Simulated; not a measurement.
# ZnMgC2O6, PBE: a self-consistent calculation at fixed positions

Program: an electronic-structure code (development build), plane waves with its own PAW datasets. The cell is a known structure type with other elements put in, at an estimated volume. It was generated, and needn't be a real material.

## Input

Lengths are in Å, energies in eV and positions fractional. Keys for the starting density, mixing and convergence are left out.

```yaml
crystal:
  lattice:
    - [2.291859, 3.969614, 0.0]
    - [-2.291859, 3.969614, 0.0]
    - [0.0, -2.646409, 5.002721]
  atoms:
    - { symbol: Zn, position: [0.0, 0.0, 0.0] }
    - { symbol: Mg, position: [0.5, 0.5, 0.5] }
    - { symbol: C, position: [0.2435, 0.2435, 0.7305] }
    - { symbol: C, position: [0.7565, 0.7565, 0.2695] }
    - { symbol: O, position: [0.7618, 0.7662, 0.8367] }
    - { symbol: O, position: [0.3087, 0.7618, 0.8367] }
    - { symbol: O, position: [0.7662, 0.3087, 0.8367] }
    - { symbol: O, position: [0.2382, 0.2338, 0.1633] }
    - { symbol: O, position: [0.6913, 0.2382, 0.1633] }
    - { symbol: O, position: [0.2338, 0.6913, 0.1633] }
kpoints:
  mp_grid: { grid: [5, 5, 4], shift: [0.0, 0.0, 0.5] }
magnetization:
  spin_polarized: false
scf:
  occupations: { method: gaussian, width: 0.0157 }
  lower_state_search: "off"
hamiltonian:
  pseudopotentials: { kind: paw }
  xc: pbe
basis:
  ecutwfc: 420
```

## Result

- Free energy: -9115.4159 eV per cell, -911.5416 eV per atom (its zero depends on the PAW datasets)
- Energy extrapolated to zero smearing: -9115.4155 eV per cell
- Valence electrons: 66
- k-points at the start of the run: 50
- Spin: not polarised

Electrons near each atom are the smooth valence density's integral over a sphere (radii in Å: Zn 1.40, Mg 1.40, C 1.06, O 0.95). The spheres may overlap, only waves up to 11 Å⁻¹ are summed, and the values aren't ionic charges.

| Atom | Electrons |
|---|---|
| Zn 1 | 16.74 |
| Mg 2 | 9.62 |
| C 3 | 2.84 |
| C 4 | 2.84 |
| O 5 | 5.62 |
| O 6 | 5.62 |
| O 7 | 5.62 |
| O 8 | 5.62 |
| O 9 | 5.62 |
| O 10 | 5.62 |

Long-wave Fourier components of the smooth valence density, as its integral over the cell times exp(-iG·r), in electrons:

| h k l | d, Å | Re | Im |
|---|---|---|---|
| 0 0 1 | 5.003 | 17.6 | 0.00 |
| 1 1 -1 | 3.838 | -0.15 | 0.00 |
| 0 1 0 | 3.838 | -0.15 | 0.00 |
| 1 0 0 | 3.838 | -0.15 | 0.00 |
| 1 1 0 | 3.509 | 19.4 | 0.00 |
| 0 1 -1 | 3.509 | 19.4 | 0.00 |
| 1 0 -1 | 3.509 | 19.4 | 0.00 |
| 0 1 1 | 2.727 | 9.79 | 0.00 |
| 1 1 -2 | 2.727 | 9.79 | 0.00 |
| 1 0 1 | 2.727 | 9.79 | 0.00 |
| 0 0 2 | 2.501 | 0.12 | 0.00 |
| 1 1 1 | 2.394 | 8.90 | 0.00 |
| 0 1 -2 | 2.394 | 8.90 | 0.00 |
| 1 0 -2 | 2.394 | 8.90 | 0.00 |

This state isn't known to be the ground state.
